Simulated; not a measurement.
# Al4Cu2Mg2, r2SCAN: a self-consistent calculation at fixed positions

Program: an electronic-structure code (development build), plane waves with its own PAW datasets. The cell is strained, with displaced atoms. It was generated, and needn't be a real material.

## Input

Lengths are in Å, energies in eV and positions fractional. Keys for the starting density, mixing and convergence are left out.

```yaml
crystal:
  lattice:
    - [4.065144, 0.018619, -0.065977]
    - [2.011073, -4.670851, -0.017056]
    - [0.117157, 0.024502, -7.095846]
  atoms:
    - { symbol: Al, position: [0.409518, 0.272079, 0.956594] }
    - { symbol: Al, position: [0.626724, 0.715891, 0.439926] }
    - { symbol: Al, position: [0.647578, 0.702111, 0.051367] }
    - { symbol: Al, position: [0.368226, 0.271159, 0.5492] }
    - { symbol: Cu, position: [0.799108, 0.457956, 0.753979] }
    - { symbol: Cu, position: [0.206166, 0.554249, 0.240004] }
    - { symbol: Mg, position: [0.070701, 0.863287, 0.752435] }
    - { symbol: Mg, position: [0.974045, 0.138181, 0.266683] }
kpoints:
  mp_grid: { grid: [5, 4, 3], shift: [0.5, 0.0, 0.0] }
magnetization:
  spin_polarized: false
scf:
  occupations: { method: fermi_dirac }
  lower_state_search: "off"
hamiltonian:
  pseudopotentials: { kind: paw }
  xc: r2scan
basis:
  ecutwfc: 500
```

## Result

- Free energy: -19278.0775 eV per cell, -2409.7597 eV per atom (its zero depends on the PAW datasets)
- Energy extrapolated to zero smearing: -19278.0421 eV per cell
- Valence electrons: 70
- k-points at the start of the run: 31
- Spin: not polarised

Electrons near each atom are the smooth valence density's integral over a sphere (radii in Å: Al 1.40, Cu 1.40, Mg 1.40). The spheres may overlap, only waves up to 11 Å⁻¹ are summed, and the values aren't ionic charges.

| Atom | Electrons |
|---|---|
| Al 1 | 2.12 |
| Al 2 | 2.14 |
| Al 3 | 2.20 |
| Al 4 | 2.08 |
| Cu 5 | 18.78 |
| Cu 6 | 18.85 |
| Mg 7 | 8.90 |
| Mg 8 | 8.94 |

Long-wave Fourier components of the smooth valence density, as the integral over the cell of the density times exp(-iG·r), in electrons:

| h k l | d, Å | Re | Im |
|---|---|---|---|
| 0 0 1 | 7.093 | 0.83 | -0.18 |
| 0 1 0 | 4.680 | -22.6 | 1.12 |
| 0 1 -1 | 3.918 | -0.97 | 1.15 |
| 0 1 1 | 3.894 | -2.89 | 0.75 |
| 1 0 0 | 3.740 | 20.9 | -1.98 |
| 1 1 0 | 3.715 | 11.0 | -1.90 |
| 0 0 2 | 3.546 | -43.3 | 0.67 |
| 1 0 1 | 3.354 | -24.6 | -0.58 |
| 1 1 1 | 3.329 | 21.6 | 0.82 |
| 1 0 -1 | 3.264 | 23.7 | -0.44 |
| 1 1 -1 | 3.255 | -22.1 | 1.66 |
| 0 1 -2 | 2.836 | 16.2 | -3.23 |
| 0 1 2 | 2.818 | 19.5 | 0.93 |
| 1 0 2 | 2.616 | -23.1 | 3.11 |

This state isn't known to be the ground state.
